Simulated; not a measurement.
# BeSe, a composed functional: a self-consistent calculation at fixed positions

Program: an electronic-structure code (development build), plane waves with its own PAW datasets. The cell is a known structure type with other elements put in, at an estimated volume. It was generated, and needn't be a real material.

## Input

Lengths are in Å, energies in eV and positions fractional. Keys for the starting density, mixing and convergence are left out.

```yaml
crystal:
  lattice:
    - [0.0, 2.564134, 2.564134]
    - [2.564134, 0.0, 2.564134]
    - [2.564134, 2.564134, 0.0]
  atoms:
    - { symbol: Be, position: [0.0, 0.0, 0.0] }
    - { symbol: Se, position: [0.25, 0.25, 0.25] }
kpoints:
  mp_grid: { grid: [4, 4, 4], shift: [0, 0, 0] }
magnetization:
  spin_polarized: false
scf:
  occupations: { method: fermi_dirac }
hamiltonian:
  pseudopotentials: { kind: paw }
  xc:
    exchange: pbe
    correlation: pbe
    exx: { coeff: 0.17, omega: 0.195 }
basis:
  ecutwfc: 420
```

## Result

The hybrid ran on the mesh above. Its free energy and density were then corrected to a 6×6×6 mesh, by adding the change that a PBE run showed between the two meshes.

- Free energy: -5564.6486 eV per cell, -2782.3243 eV per atom (its zero depends on the PAW datasets)
- Valence electrons: 18
- k-points at the start of the run: 8
- Spin: not polarised

Electrons near each atom are the smooth valence density's integral over a sphere (radii in Å: Be 1.31, Se 1.40). The spheres may overlap, only waves up to 11 Å⁻¹ are summed, and the values aren't ionic charges.

| Atom | Electrons |
|---|---|
| Be 1 | 2.18 |
| Se 2 | 15.30 |

Long-wave Fourier components of the smooth valence density, as its integral over the cell times exp(-iG·r), in electrons:

| h k l | d, Å | Re | Im |
|---|---|---|---|
| 0 1 0 | 2.961 | 0.53 | -10.9 |
| 1 0 0 | 2.961 | 0.53 | -10.9 |
| 1 1 1 | 2.961 | 0.53 | 10.9 |
| 0 0 1 | 2.961 | 0.53 | -10.9 |
| 0 1 1 | 2.564 | -9.43 | 0.00 |
| 1 0 1 | 2.564 | -9.43 | 0.00 |
| 1 1 0 | 2.564 | -9.43 | 0.00 |
| 1 1 2 | 1.813 | 6.98 | 0.00 |
| 1 -1 0 | 1.813 | 6.98 | 0.00 |
| 1 2 1 | 1.813 | 6.98 | 0.00 |
| 2 1 1 | 1.813 | 6.98 | 0.00 |
| 0 1 -1 | 1.813 | 6.98 | 0.00 |
| 1 0 -1 | 1.813 | 6.98 | 0.00 |
| 0 2 1 | 1.546 | -0.11 | 5.77 |

This state isn't known to be the ground state.
